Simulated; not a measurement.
# NdB12, r2SCAN: a self-consistent calculation at fixed positions

Program: an electronic-structure code (development build), plane waves with its own PAW datasets. The cell is a known structure type with other elements put in, then strained and with its atoms displaced. It was generated, and needn't be a real material.

## Input

Lengths are in Å, energies in eV and positions fractional. Keys for the starting density, mixing and convergence are left out.

```yaml
crystal:
  lattice:
    - [0.006795, 3.767089, 3.763428]
    - [3.792508, -0.002832, 3.773055]
    - [3.803469, 3.787677, -0.013793]
  atoms:
    - { symbol: Nd, position: [0.992951, 0.008114, 0.991549] }
    - { symbol: B, position: [0.841032, 0.499465, 0.500085] }
    - { symbol: B, position: [0.840709, 0.490006, 0.175038] }
    - { symbol: B, position: [0.50632, 0.837285, 0.164229] }
    - { symbol: B, position: [0.505093, 0.840317, 0.494121] }
    - { symbol: B, position: [0.16447, 0.504235, 0.502057] }
    - { symbol: B, position: [0.510691, 0.161708, 0.489224] }
    - { symbol: B, position: [0.499102, 0.151215, 0.838609] }
    - { symbol: B, position: [0.159076, 0.502163, 0.83451] }
    - { symbol: B, position: [0.158199, 0.834326, 0.506759] }
    - { symbol: B, position: [0.492858, 0.49224, 0.8456] }
    - { symbol: B, position: [0.501035, 0.502769, 0.159253] }
    - { symbol: B, position: [0.833488, 0.160258, 0.505182] }
kpoints:
  mp_grid: { grid: [4, 4, 4], shift: [0.0, 0.0, 0.5] }
magnetization:
  spin_polarized: false
scf:
  occupations: { method: fermi_dirac, width: 0.0401 }
  lower_state_search: standard
hamiltonian:
  pseudopotentials: { kind: paw }
  xc: r2scan
basis:
  ecutwfc: 500
```

## Result

- Free energy: -9224.4539 eV per cell, -709.5734 eV per atom (its zero depends on the PAW datasets)
- Energy extrapolated to zero smearing: -9224.4394 eV per cell
- Valence electrons: 50
- k-points at the start of the run: 32
- Spin: not polarised

Electrons near each atom are the smooth valence density's integral over a sphere (radii in Å: Nd 1.40, B 1.15). The spheres may overlap, only waves up to 11 Å⁻¹ are summed, and the values aren't ionic charges.

| Atom | Electrons |
|---|---|
| Nd 1 | 11.68 |
| B 2 | 3.36 |
| B 3 | 3.39 |
| B 4 | 3.38 |
| B 5 | 3.36 |
| B 6 | 3.40 |
| B 7 | 3.40 |
| B 8 | 3.36 |
| B 9 | 3.41 |
| B 10 | 3.38 |
| B 11 | 3.31 |
| B 12 | 3.36 |
| B 13 | 3.45 |

Long-wave Fourier components of the smooth valence density, as its integral over the cell times exp(-iG·r), in electrons:

| h k l | d, Å | Re | Im |
|---|---|---|---|
| 0 0 1 | 4.386 | 3.41 | 0.35 |
| 0 1 0 | 4.369 | 3.62 | -0.50 |
| 1 1 1 | 4.364 | 3.36 | 0.35 |
| 1 0 0 | 4.354 | 3.56 | 0.65 |
| 0 1 1 | 3.795 | 7.89 | 0.01 |
| 1 0 1 | 3.779 | 7.95 | 0.84 |
| 1 1 0 | 3.775 | 7.84 | 0.32 |
| 1 1 2 | 2.684 | 2.19 | 0.49 |
| 0 1 -1 | 2.679 | 2.00 | -0.71 |
| 1 0 -1 | 2.678 | 1.63 | -0.46 |
| 1 2 1 | 2.675 | 1.93 | -0.03 |
| 1 -1 0 | 2.671 | 1.61 | 0.71 |
| 2 1 1 | 2.662 | 1.84 | 0.53 |
| 0 1 2 | 2.291 | 6.62 | 0.28 |

This state isn't known to be the ground state.
